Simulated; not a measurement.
# Ni2Tm4Sb4, PBE: a self-consistent calculation at fixed positions

Program: an electronic-structure code (development build), plane waves with its own PAW datasets. The cell is a known structure type with other elements put in, then strained and with its atoms displaced. It was generated, and needn't be a real material.

## Input

Lengths are in Å, energies in eV and positions fractional. Keys for the starting density, mixing and convergence are left out.

```yaml
crystal:
  lattice:
    - [4.290253, -0.010298, 0.038785]
    - [-2.154045, 3.647899, -0.098793]
    - [0.130505, -0.308499, 14.205615]
  atoms:
    - { symbol: Ni, position: [0.004973, 0.01113, 0.249099] }
    - { symbol: Ni, position: [0.001546, 0.997032, 0.75097] }
    - { symbol: Tm, position: [0.331227, 0.677811, 0.622899] }
    - { symbol: Tm, position: [0.667975, 0.342893, 0.118093] }
    - { symbol: Tm, position: [0.325294, 0.652961, 0.881898] }
    - { symbol: Tm, position: [0.648465, 0.317092, 0.381408] }
    - { symbol: Sb, position: [0.997974, 0.002448, 0.998703] }
    - { symbol: Sb, position: [0.983614, 0.991686, 0.500881] }
    - { symbol: Sb, position: [0.337713, 0.673524, 0.247922] }
    - { symbol: Sb, position: [0.659777, 0.336216, 0.757264] }
kpoints:
  mp_grid: { grid: [5, 5, 2], shift: [0.0, 0.5, 0.5] }
magnetization:
  spin_polarized: false
scf:
  occupations: { method: cold, width: 0.0643 }
  lower_state_search: "off"
hamiltonian:
  pseudopotentials: { kind: paw }
  xc: pbe
basis:
  ecutwfc: 420
```

## Result

- Free energy: -89269.0958 eV per cell, -8926.9096 eV per atom (its zero depends on the PAW datasets)
- Energy extrapolated to zero smearing: -89269.1800 eV per cell
- Valence electrons: 188
- k-points at the start of the run: 25
- Spin: not polarised

Electrons near each atom are the smooth valence density's integral over a sphere (radii in Å: Ni 1.38, Tm 1.40, Sb 1.40). The spheres may overlap, only waves up to 11 Å⁻¹ are summed, and the values aren't ionic charges.

| Atom | Electrons |
|---|---|
| Ni 1 | 17.88 |
| Ni 2 | 17.90 |
| Tm 3 | 20.97 |
| Tm 4 | 20.98 |
| Tm 5 | 21.01 |
| Tm 6 | 20.98 |
| Sb 7 | 13.33 |
| Sb 8 | 13.33 |
| Sb 9 | 13.51 |
| Sb 10 | 13.52 |

Long-wave Fourier components of the smooth valence density, as its integral over the cell times exp(-iG·r), in electrons:

| h k l | d, Å | Re | Im |
|---|---|---|---|
| 0 0 1 | 14.194 | 1.58 | 0.63 |
| 0 0 2 | 7.097 | -28.0 | 0.90 |
| 0 0 3 | 4.731 | -1.19 | -0.42 |
| 1 -1 0 | 3.703 | 5.88 | -0.43 |
| 1 0 0 | 3.689 | 3.90 | -1.07 |
| 0 1 0 | 3.640 | 5.82 | -0.56 |
| 1 -1 1 | 3.616 | -20.7 | -0.20 |
| 1 0 -1 | 3.576 | -21.5 | -1.85 |
| 1 0 1 | 3.565 | 24.3 | 1.24 |
| 0 1 -1 | 3.563 | 20.6 | 0.41 |
| 1 -1 -1 | 3.550 | 23.4 | 0.76 |
| 0 0 4 | 3.548 | 1.59 | 0.62 |
| 0 1 1 | 3.490 | -28.0 | -1.79 |
| 1 -1 2 | 3.335 | -2.47 | 1.06 |

This state isn't known to be the ground state.
